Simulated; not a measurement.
# Y2P2K2S8, a composed functional: a self-consistent calculation at fixed positions

Program: an electronic-structure code (development build), plane waves with its own PAW datasets. The cell is a known structure type with other elements put in, at an estimated volume. It was generated, and needn't be a real material.

## Input

Lengths are in Å, energies in eV and positions fractional. Keys for the starting density, mixing and convergence are left out.

```yaml
crystal:
  lattice:
    - [6.517784, 0.0, 0.0]
    - [0.0, 6.733759, 0.0]
    - [-2.708571, 0.0, 8.301596]
  atoms:
    - { symbol: "Y", position: [0.23042, 0.48217, 0.55148] }
    - { symbol: "Y", position: [0.76958, 0.98217, 0.44852] }
    - { symbol: P, position: [0.77893, 0.51702, 0.67611] }
    - { symbol: P, position: [0.22107, 0.01702, 0.32389] }
    - { symbol: K, position: [0.26569, 0.5009, 0.06317] }
    - { symbol: K, position: [0.73431, 0.0009, 0.93683] }
    - { symbol: S, position: [0.5771, 0.5186, 0.83662] }
    - { symbol: S, position: [0.4229, 0.0186, 0.16338] }
    - { symbol: S, position: [0.0282, 0.75584, 0.7201] }
    - { symbol: S, position: [0.9718, 0.25584, 0.2799] }
    - { symbol: S, position: [0.9861, 0.24658, 0.70269] }
    - { symbol: S, position: [0.0139, 0.74658, 0.29731] }
    - { symbol: S, position: [0.56673, 0.5804, 0.42636] }
    - { symbol: S, position: [0.43327, 0.0804, 0.57364] }
kpoints:
  mp_grid: { grid: [3, 3, 2], shift: [0.0, 0.0, 0.0] }
magnetization:
  spin_polarized: false
scf:
  occupations: { method: fermi_dirac, width: 0.0106 }
  lower_state_search: "off"
hamiltonian:
  pseudopotentials: { kind: paw }
  xc: { exchange: rpw86, correlation: pbe }
basis:
  ecutwfc: 420
```

## Result

- Free energy: -19768.8349 eV per cell, -1412.0596 eV per atom (its zero depends on the PAW datasets)
- Energy extrapolated to zero smearing: -19768.8326 eV per cell
- Valence electrons: 98
- k-points at the start of the run: 8
- Spin: not polarised

Electrons near each atom are the smooth valence density's integral over a sphere (radii in Å: Y 1.40, P 1.39, K 1.40, S 1.32). The spheres may overlap, only waves up to 11 Å⁻¹ are summed, and the values aren't ionic charges.

| Atom | Electrons |
|---|---|
| Y 1 | 8.76 |
| Y 2 | 8.76 |
| P 3 | 4.78 |
| P 4 | 4.78 |
| K 5 | 7.81 |
| K 6 | 7.81 |
| S 7 | 5.34 |
| S 8 | 5.34 |
| S 9 | 5.35 |
| S 10 | 5.35 |
| S 11 | 5.36 |
| S 12 | 5.36 |
| S 13 | 5.35 |
| S 14 | 5.35 |

Long-wave Fourier components of the smooth valence density, as its integral over the cell times exp(-iG·r), in electrons:

| h k l | d, Å | Re | Im |
|---|---|---|---|
| 0 0 1 | 8.302 | -16.5 | 0.00 |
| 1 0 0 | 6.196 | 3.82 | 0.00 |
| 1 0 -1 | 5.924 | 2.91 | 0.00 |
| 0 1 1 | 5.230 | 0.78 | -9.45 |
| 0 1 -1 | 5.230 | -0.78 | 9.45 |
| 1 1 0 | 4.560 | -2.12 | 15.0 |
| 1 -1 0 | 4.560 | 2.12 | 15.0 |
| 1 1 -1 | 4.448 | 3.69 | -0.29 |
| 1 -1 -1 | 4.448 | -3.69 | -0.29 |
| 1 0 1 | 4.360 | -10.8 | 0.00 |
| 0 0 2 | 4.151 | 3.87 | 0.00 |
| 1 0 -2 | 4.084 | 4.08 | 0.00 |
| 1 1 1 | 3.660 | 1.43 | 2.96 |
| 1 -1 1 | 3.660 | -1.43 | 2.96 |

This state isn't known to be the ground state.
